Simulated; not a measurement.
# AgO2Fe, r2SCAN: a self-consistent calculation at fixed positions

Program: an electronic-structure code (development build), plane waves with its own PAW datasets. The cell matches entry 4331398 of the Crystallography Open Database, at 0.994 times its volume per atom.

## Input

Lengths are in Å, energies in eV and positions fractional. Keys for the starting density, mixing and convergence are left out.

```yaml
crystal:
  lattice:
    - [1.51656051, 0.87558402, 6.18447898]
    - [-1.51656051, 0.87558402, 6.18447898]
    - [0.0, -1.75117803, 6.18447898]
  atoms:
    - { symbol: Ag, position: [0.0, 0.0, 0.0] }
    - { symbol: O, position: [0.1112, 0.1112, 0.1112] }
    - { symbol: O, position: [0.8888, 0.8888, 0.8888] }
    - { symbol: Fe, position: [0.5, 0.5, 0.5] }
kpoints:
  mp_grid: { grid: [7, 7, 7], shift: [0.0, 0.0, 0.0] }
magnetization:
  spin_polarized: false
scf:
  occupations: { method: cold, width: 0.1033 }
  lower_state_search: "off"
hamiltonian:
  pseudopotentials: { kind: paw }
  xc: r2scan
basis:
  ecutwfc: 500
```

## Result

- Free energy: -13224.7483 eV per cell, -3306.1871 eV per atom (its zero depends on the PAW datasets)
- Energy extrapolated to zero smearing: -13224.7503 eV per cell
- Valence electrons: 47
- k-points at the start of the run: 44
- Spin: not polarised

Electrons near each atom are the smooth valence density's integral over a sphere (radii in Å: Ag 1.40, O 0.95, Fe 1.40). The spheres may overlap, only waves up to 11 Å⁻¹ are summed, and the values aren't ionic charges.

| Atom | Electrons |
|---|---|
| Ag 1 | 18.15 |
| O 2 | 5.66 |
| O 3 | 5.66 |
| Fe 4 | 15.98 |

Long-wave Fourier components of the smooth valence density, as its integral over the cell times exp(-iG·r), in electrons:

| h k l | d, Å | Re | Im |
|---|---|---|---|
| 1 1 1 | 6.184 | -3.12 | 0.00 |
| 2 2 2 | 3.092 | 19.9 | 0.00 |
| 0 1 0 | 2.601 | 6.95 | 0.00 |
| 1 0 0 | 2.601 | 6.95 | 0.00 |
| 0 0 1 | 2.601 | 6.95 | 0.00 |
| 0 1 1 | 2.527 | 22.5 | 0.00 |
| 1 0 1 | 2.527 | 22.5 | 0.00 |
| 1 1 0 | 2.527 | 22.5 | 0.00 |
| 1 2 1 | 2.286 | 12.7 | 0.00 |
| 2 1 1 | 2.286 | 12.7 | 0.00 |
| 1 1 2 | 2.286 | 12.7 | 0.00 |
| 1 2 2 | 2.144 | -5.88 | 0.00 |
| 2 1 2 | 2.144 | -5.88 | 0.00 |
| 2 2 1 | 2.144 | -5.88 | 0.00 |

This state isn't known to be the ground state.
